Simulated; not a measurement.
# CdCo3NNi, r2SCAN: a self-consistent calculation at fixed positions

Program: an electronic-structure code (development build), plane waves with its own PAW datasets. The cell is a crystal's, with a point defect. It was generated, and needn't be a real material.

## Input

Lengths are in Å, energies in eV and positions fractional. Keys for the starting density, mixing and convergence are left out.

```yaml
crystal:
  lattice:
    - [4.07312, -0.010885, 0.008516]
    - [-0.010885, 4.085736, 0.013717]
    - [0.008516, 0.013717, 4.02117]
  atoms:
    - { symbol: Cd, position: [0.997197, 0.007785, 0.997218] }
    - { symbol: Co, position: [0.001564, 0.50408, 0.508024] }
    - { symbol: Co, position: [0.50633, 0.997238, 0.504524] }
    - { symbol: Co, position: [0.492794, 0.497849, 0.005679] }
    - { symbol: "N", position: [0.506164, 0.502722, 0.495936] }
    - { symbol: Ni, position: [0.500854, 0.012441, 0.994381] }
kpoints:
  mp_grid: { grid: [5, 5, 5], shift: [0.5, 0.0, 0.5] }
magnetization:
  spin_polarized: false
scf:
  occupations: { method: fermi_dirac }
  lower_state_search: "off"
hamiltonian:
  pseudopotentials: { kind: paw }
  xc: r2scan
basis:
  ecutwfc: 500
```

## Result

- Free energy: -29884.3371 eV per cell, -4980.7228 eV per atom (its zero depends on the PAW datasets)
- Energy extrapolated to zero smearing: -29884.1583 eV per cell
- Valence electrons: 94
- k-points at the start of the run: 63
- Spin: not polarised

Electrons near each atom are the smooth valence density's integral over a sphere (radii in Å: Cd 1.40, Co 1.39, N 1.02, Ni 1.38). The spheres may overlap, only waves up to 11 Å⁻¹ are summed, and the values aren't ionic charges.

| Atom | Electrons |
|---|---|
| Cd 1 | 19.56 |
| Co 2 | 16.54 |
| Co 3 | 17.48 |
| Co 4 | 17.43 |
| N 5 | 4.91 |
| Ni 6 | 20.13 |

Long-wave Fourier components of the smooth valence density, as its integral over the cell times exp(-iG·r), in electrons:

| h k l | d, Å | Re | Im |
|---|---|---|---|
| 0 1 0 | 4.086 | 12.9 | -1.49 |
| 1 0 0 | 4.073 | -17.7 | 0.30 |
| 0 0 1 | 4.021 | 12.9 | 1.33 |
| 1 -1 0 | 2.892 | -9.48 | 0.73 |
| 1 1 0 | 2.877 | -9.47 | 1.97 |
| 0 1 1 | 2.876 | 17.2 | -1.48 |
| 1 0 1 | 2.868 | -9.50 | -0.20 |
| 0 1 -1 | 2.856 | 17.1 | -3.39 |
| 1 0 -1 | 2.856 | -9.43 | -1.31 |
| 1 -1 -1 | 2.350 | 29.1 | 1.37 |
| 1 1 1 | 2.348 | 29.1 | -0.73 |
| 1 -1 1 | 2.346 | 29.1 | -1.73 |
| 1 1 -1 | 2.331 | 29.0 | 2.35 |
| 0 2 0 | 2.043 | 51.4 | -2.55 |

This state isn't known to be the ground state.
